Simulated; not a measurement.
# Te4V2, LDA: a self-consistent calculation at fixed positions

Program: an electronic-structure code (development build), plane waves with its own PAW datasets. The cell is a known structure type with other elements put in, at an estimated volume. It was generated, and needn't be a real material.

## Input

Lengths are in Å, energies in eV and positions fractional. Keys for the starting density, mixing and convergence are left out.

```yaml
crystal:
  lattice:
    - [6.39029452, 0.0, 0.0]
    - [0.0, 6.39029452, 0.0]
    - [0.0, 0.0, 4.30410156]
  atoms:
    - { symbol: Te, position: [0.305, 0.305, 0.0] }
    - { symbol: Te, position: [0.195, 0.805, 0.5] }
    - { symbol: Te, position: [0.695, 0.695, 0.0] }
    - { symbol: Te, position: [0.805, 0.195, 0.5] }
    - { symbol: V, position: [0.0, 0.0, 0.0] }
    - { symbol: V, position: [0.5, 0.5, 0.5] }
kpoints:
  mp_grid: { grid: [3, 3, 4], shift: [0.0, 0.0, 0.0] }
magnetization:
  spin_polarized: false
scf:
  occupations: { method: fermi_dirac }
  lower_state_search: "off"
hamiltonian:
  pseudopotentials: { kind: paw }
  xc: lda
basis:
  ecutwfc: 420
```

## Result

- Free energy: -33029.3468 eV per cell, -5504.8911 eV per atom (its zero depends on the PAW datasets)
- Energy extrapolated to zero smearing: -33029.1530 eV per cell
- Valence electrons: 90
- k-points at the start of the run: 9
- Spin: not polarised

Electrons near each atom are the smooth valence density's integral over a sphere (radii in Å: Te 1.40, V 1.40). The spheres may overlap, only waves up to 11 Å⁻¹ are summed, and the values aren't ionic charges.

| Atom | Electrons |
|---|---|
| Te 1 | 14.09 |
| Te 2 | 14.09 |
| Te 3 | 14.09 |
| Te 4 | 14.09 |
| V 5 | 11.97 |
| V 6 | 11.97 |

Long-wave Fourier components of the smooth valence density, as the integral over the cell of the density times exp(-iG·r), in electrons:

| h k l | d, Å | Re | Im |
|---|---|---|---|
| 1 1 0 | 4.519 | 26.3 | 0.00 |
| 1 -1 0 | 4.519 | 26.3 | 0.00 |
| 0 1 1 | 3.570 | 3.99 | 0.00 |
| 0 1 -1 | 3.570 | 3.99 | 0.00 |
| 1 0 1 | 3.570 | 3.99 | 0.00 |
| 1 0 -1 | 3.570 | 3.99 | 0.00 |
| 0 2 0 | 3.195 | -13.1 | 0.00 |
| 2 0 0 | 3.195 | -13.1 | 0.00 |
| 1 1 1 | 3.116 | -34.2 | 0.00 |
| 1 1 -1 | 3.116 | -34.2 | 0.00 |
| 1 -1 1 | 3.116 | 34.2 | 0.00 |
| 1 -1 -1 | 3.116 | 34.2 | 0.00 |
| 1 2 0 | 2.858 | 21.5 | 0.00 |
| 1 -2 0 | 2.858 | -21.5 | 0.00 |

This state isn't known to be the ground state.
